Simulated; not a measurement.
# H4Cl4, r2SCAN: a self-consistent calculation at fixed positions

Program: an electronic-structure code (development build), plane waves with its own PAW datasets. The cell is strained, with displaced atoms. It was generated, and needn't be a real material.

## Input

Lengths are in Å, energies in eV and positions fractional. Keys for the starting density, mixing and convergence are left out.

```yaml
crystal:
  lattice:
    - [-5.270803, -0.00952, 6.060216]
    - [-0.044585, -5.319394, -0.029894]
    - [2.561056, 0.037169, 2.965615]
  atoms:
    - { symbol: H, position: [0.460765, 0.840406, 0.070874] }
    - { symbol: H, position: [0.9519, 0.847703, 0.069391] }
    - { symbol: H, position: [0.046036, 0.339961, 0.924507] }
    - { symbol: H, position: [0.538154, 0.348642, 0.91013] }
    - { symbol: Cl, position: [0.380674, 0.995633, 0.235997] }
    - { symbol: Cl, position: [0.865164, 0.000834, 0.248981] }
    - { symbol: Cl, position: [0.116122, 0.491378, 0.756263] }
    - { symbol: Cl, position: [0.626315, 0.503031, 0.746751] }
kpoints:
  mp_grid: { grid: [3, 4, 5], shift: [0.5, 0.5, 0.0] }
magnetization:
  spin_polarized: false
scf:
  occupations: { method: cold, width: 0.2066 }
  lower_state_search: "off"
hamiltonian:
  pseudopotentials: { kind: paw }
  xc: r2scan
basis:
  ecutwfc: 500
```

## Result

- Free energy: -4401.6334 eV per cell, -550.2042 eV per atom (its zero depends on the PAW datasets)
- Energy extrapolated to zero smearing: -4401.6334 eV per cell
- Valence electrons: 32
- k-points at the start of the run: 30
- Spin: not polarised

Electrons near each atom are the smooth valence density's integral over a sphere (radii in Å: H 0.66, Cl 1.28). The spheres may overlap, only waves up to 11 Å⁻¹ are summed, and the values aren't ionic charges.

| Atom | Electrons |
|---|---|
| H 1 | 0.93 |
| H 2 | 0.86 |
| H 3 | 0.97 |
| H 4 | 0.86 |
| Cl 5 | 6.46 |
| Cl 6 | 6.41 |
| Cl 7 | 6.48 |
| Cl 8 | 6.41 |

Long-wave Fourier components of the smooth valence density, as its integral over the cell times exp(-iG·r), in electrons:

| h k l | d, Å | Re | Im |
|---|---|---|---|
| 1 0 0 | 7.950 | -0.19 | 0.74 |
| 0 1 0 | 5.319 | 0.01 | -0.07 |
| 1 1 0 | 4.431 | -0.72 | -0.32 |
| 1 -1 0 | 4.410 | -0.34 | 0.60 |
| 2 0 0 | 3.975 | 2.57 | 0.02 |
| 0 0 1 | 3.878 | 2.94 | 0.10 |
| 1 0 1 | 3.699 | 0.08 | 0.03 |
| 1 0 -1 | 3.305 | -0.17 | -0.77 |
| 2 1 0 | 3.192 | -1.89 | 15.8 |
| 2 -1 0 | 3.176 | 0.76 | 15.8 |
| 0 1 -1 | 3.163 | -0.93 | 15.7 |
| 0 1 1 | 3.104 | 1.51 | -15.2 |
| 1 -1 1 | 3.060 | 0.01 | 0.42 |
| 1 1 1 | 3.014 | 0.09 | -0.22 |

This state isn't known to be the ground state.
